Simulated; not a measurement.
# CdF2Pb4, PBE: a self-consistent calculation at fixed positions

Program: an electronic-structure code (development build), plane waves with its own PAW datasets. The cell is a known structure type with other elements put in, then strained and with its atoms displaced. It was generated, and needn't be a real material.

## Input

Lengths are in Å, energies in eV and positions fractional. Keys for the starting density, mixing and convergence are left out.

```yaml
crystal:
  lattice:
    - [-0.01142, 5.814797, -0.000475]
    - [5.848501, -0.01142, -0.000488]
    - [2.919013, 2.902149, -5.68232]
  atoms:
    - { symbol: Cd, position: [0.983151, 0.010747, 0.002129] }
    - { symbol: F, position: [0.775107, 0.268075, 0.487265] }
    - { symbol: F, position: [0.487497, 0.492534, 0.021332] }
    - { symbol: Pb, position: [0.394113, 0.405863, 0.725545] }
    - { symbol: Pb, position: [0.604356, 0.136213, 0.253294] }
    - { symbol: Pb, position: [0.876492, 0.850498, 0.729486] }
    - { symbol: Pb, position: [0.13154, 0.59742, 0.282491] }
kpoints:
  mp_grid: { grid: [4, 4, 3], shift: [0.0, 0.5, 0.5] }
magnetization:
  spin_polarized: false
scf:
  occupations: { method: cold, width: 0.0115 }
  lower_state_search: "off"
hamiltonian:
  pseudopotentials: { kind: paw }
  xc: pbe
basis:
  ecutwfc: 420
```

## Result

- Free energy: -57494.4995 eV per cell, -8213.4999 eV per atom (its zero depends on the PAW datasets)
- Energy extrapolated to zero smearing: -57494.4995 eV per cell
- Valence electrons: 90
- k-points at the start of the run: 24
- Spin: not polarised

Electrons near each atom are the smooth valence density's integral over a sphere (radii in Å: Cd 1.40, F 0.96, Pb 1.40). The spheres may overlap, only waves up to 11 Å⁻¹ are summed, and the values aren't ionic charges.

| Atom | Electrons |
|---|---|
| Cd 1 | 19.03 |
| F 2 | 6.67 |
| F 3 | 6.68 |
| Pb 4 | 11.91 |
| Pb 5 | 11.98 |
| Pb 6 | 11.90 |
| Pb 7 | 11.91 |

Long-wave Fourier components of the smooth valence density, as its integral over the cell times exp(-iG·r), in electrons:

| h k l | d, Å | Re | Im |
|---|---|---|---|
| 0 0 1 | 5.682 | 11.8 | -1.59 |
| 0 1 1 | 5.200 | 8.42 | 3.28 |
| 0 1 0 | 5.200 | 5.68 | -7.08 |
| 1 0 1 | 5.177 | 7.16 | -2.24 |
| 1 0 0 | 5.176 | 9.68 | 7.17 |
| 1 -1 0 | 4.132 | 16.0 | 2.50 |
| 1 1 1 | 4.115 | 16.5 | 0.11 |
| 1 -1 -1 | 3.342 | 24.1 | -29.5 |
| 1 -1 1 | 3.342 | 25.9 | 33.8 |
| 1 1 2 | 3.333 | 26.7 | -33.2 |
| 1 1 0 | 3.333 | 25.3 | 32.0 |
| 0 1 2 | 3.180 | 10.0 | -7.34 |
| 0 1 -1 | 3.179 | 14.7 | 3.43 |
| 1 0 2 | 3.174 | 12.3 | 9.77 |

This state isn't known to be the ground state.
